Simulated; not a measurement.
# OsSb, r2SCAN: a self-consistent calculation at fixed positions

Program: an electronic-structure code (development build), plane waves with its own PAW datasets. The cell is a known structure type with other elements put in, at an estimated volume. It was generated, and needn't be a real material.

## Input

Lengths are in Å, energies in eV and positions fractional. Keys for the starting density, mixing and convergence are left out.

```yaml
crystal:
  lattice:
    - [3.554451, 0.0, 0.0]
    - [0.0, 3.554451, 0.0]
    - [0.0, 0.0, 3.611908]
  atoms:
    - { symbol: Os, position: [0.0, 0.0, 0.0] }
    - { symbol: Sb, position: [0.5, 0.5, 0.5] }
kpoints:
  mp_grid: { grid: [5, 5, 5], shift: [0.5, 0.5, 0.5] }
magnetization:
  spin_polarized: false
scf:
  occupations: { method: methfessel_paxton, width: 0.0475 }
  lower_state_search: "off"
hamiltonian:
  pseudopotentials: { kind: paw }
  xc: r2scan
basis:
  ecutwfc: 500
```

## Result

- Free energy: -17893.9815 eV per cell, -8946.9907 eV per atom (its zero depends on the PAW datasets)
- Energy extrapolated to zero smearing: -17893.9814 eV per cell
- Valence electrons: 31
- k-points at the start of the run: 18
- Spin: not polarised

Electrons near each atom are the smooth valence density's integral over a sphere (radii in Å: Os 1.40, Sb 1.40). The spheres may overlap, only waves up to 11 Å⁻¹ are summed, and the values aren't ionic charges.

| Atom | Electrons |
|---|---|
| Os 1 | 14.40 |
| Sb 2 | 12.91 |

Long-wave Fourier components of the smooth valence density, as its integral over the cell times exp(-iG·r), in electrons:

| h k l | d, Å | Re | Im |
|---|---|---|---|
| 0 0 1 | 3.612 | 0.59 | 0.00 |
| 0 1 0 | 3.554 | 0.56 | 0.00 |
| 1 0 0 | 3.554 | 0.56 | 0.00 |
| 0 1 1 | 2.533 | 15.0 | 0.00 |
| 0 1 -1 | 2.533 | 15.0 | 0.00 |
| 1 0 1 | 2.533 | 15.0 | 0.00 |
| 1 0 -1 | 2.533 | 15.0 | 0.00 |
| 1 1 0 | 2.513 | 14.8 | 0.00 |
| 1 -1 0 | 2.513 | 14.8 | 0.00 |
| 1 1 1 | 2.063 | -0.68 | 0.00 |
| 1 1 -1 | 2.063 | -0.68 | 0.00 |
| 1 -1 1 | 2.063 | -0.68 | 0.00 |
| 1 -1 -1 | 2.063 | -0.68 | 0.00 |
| 0 0 2 | 1.806 | 9.28 | 0.00 |

This state isn't known to be the ground state.
